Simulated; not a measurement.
# Mn2S4Cs4, PBE +U: a self-consistent calculation at fixed positions

Program: an electronic-structure code (development build), plane waves with its own PAW datasets. The cell is strained, with displaced atoms. It was generated, and needn't be a real material.

## Input

Lengths are in Å, energies in eV and positions fractional. Keys for the starting density, mixing and convergence are left out.

```yaml
crystal:
  lattice:
    - [-0.080387, -0.123265, 6.483578]
    - [7.479276, -0.184117, -0.095114]
    - [3.612662, 6.696036, -3.421768]
  symmetry: { detect: false, time_reversal: true }
  atoms:
    - { symbol: Mn, position: [0.261462, 0.009899, 0.979733], spin: 4.5 }
    - { symbol: Mn, position: [0.699438, 0.983186, 0.999634], spin: 4.5 }
    - { symbol: S, position: [0.92231, 0.267821, 0.827917] }
    - { symbol: S, position: [0.10796, 0.742852, 0.183342] }
    - { symbol: S, position: [0.602907, 0.074553, 0.217692] }
    - { symbol: S, position: [0.435404, 0.909524, 0.808243] }
    - { symbol: Cs, position: [0.163575, 0.188361, 0.284982] }
    - { symbol: Cs, position: [0.867999, 0.808582, 0.701822] }
    - { symbol: Cs, position: [0.330035, 0.515509, 0.666318] }
    - { symbol: Cs, position: [0.596898, 0.522035, 0.295624] }
kpoints:
  mp_grid: { grid: [3, 3, 3], shift: [0.5, 0.0, 0.5] }
magnetization:
  spin_polarized: true
scf:
  occupations: { method: fermi_dirac }
  lower_state_search: standard
hamiltonian:
  pseudopotentials: { kind: paw }
  xc: pbe
  hubbard:
    projectors: all-electron-ortho-atomic
    sites:
      - { species: Mn, l: d, u_eff: 5.23 }
      - { species: S, l: p, u_eff: 0.0 }
    v: [{ species: [Mn, S], l: [d, p], v: 0.82, r_cut: 2.436 }]
basis:
  ecutwfc: 420
```

## Result

- Free energy: -34095.2660 eV per cell, -3409.5266 eV per atom (its zero depends on the PAW datasets)
- Energy extrapolated to zero smearing: -34095.2660 eV per cell
- Valence electrons: 90
- k-points at the start of the run: 14
- Spin: collinear
- Total spin moment of the cell: about 0.0 μB

Electrons near each atom are the smooth valence density's integral over a sphere (radii in Å: Mn 1.40, S 1.32, Cs 1.40). The spheres may overlap, only waves up to 11 Å⁻¹ are summed, and the values aren't ionic charges. The spin moments are the program's own, from other spheres that don't overlap.

| Atom | Electrons | Spin moment, μB |
|---|---|---|
| Mn 1 | 14.06 | 4.28 |
| Mn 2 | 14.34 | -3.84 |
| S 3 | 5.31 | 0.01 |
| S 4 | 5.33 | 0.00 |
| S 5 | 5.36 | 0.00 |
| S 6 | 5.61 | -0.02 |
| Cs 7 | 6.71 | 0.00 |
| Cs 8 | 6.71 | 0.00 |
| Cs 9 | 6.70 | 0.00 |
| Cs 10 | 6.71 | 0.00 |

Long-wave Fourier components of the smooth valence density, as its integral over the cell times exp(-iG·r), in electrons:

| h k l | d, Å | Re | Im |
|---|---|---|---|
| 0 0 1 | 6.716 | 25.8 | 0.47 |
| 0 1 0 | 6.673 | 26.9 | 2.72 |
| 0 1 1 | 6.394 | 25.7 | 1.08 |
| 1 0 -1 | 5.928 | -2.71 | -2.40 |
| 1 0 0 | 5.747 | -5.97 | -3.06 |
| 1 -1 -1 | 4.960 | -4.20 | 1.87 |
| 1 1 0 | 4.831 | -5.64 | 0.12 |
| 1 1 -1 | 4.043 | -7.25 | -1.47 |
| 1 -1 0 | 3.996 | -0.42 | 2.57 |
| 1 -1 -2 | 3.984 | -6.61 | 0.37 |
| 0 1 -1 | 3.929 | 32.1 | -1.29 |
| 1 1 1 | 3.812 | -6.54 | -4.69 |
| 0 1 2 | 3.758 | 28.5 | 4.52 |
| 1 0 -2 | 3.754 | -3.71 | 1.62 |

This state isn't known to be the ground state.
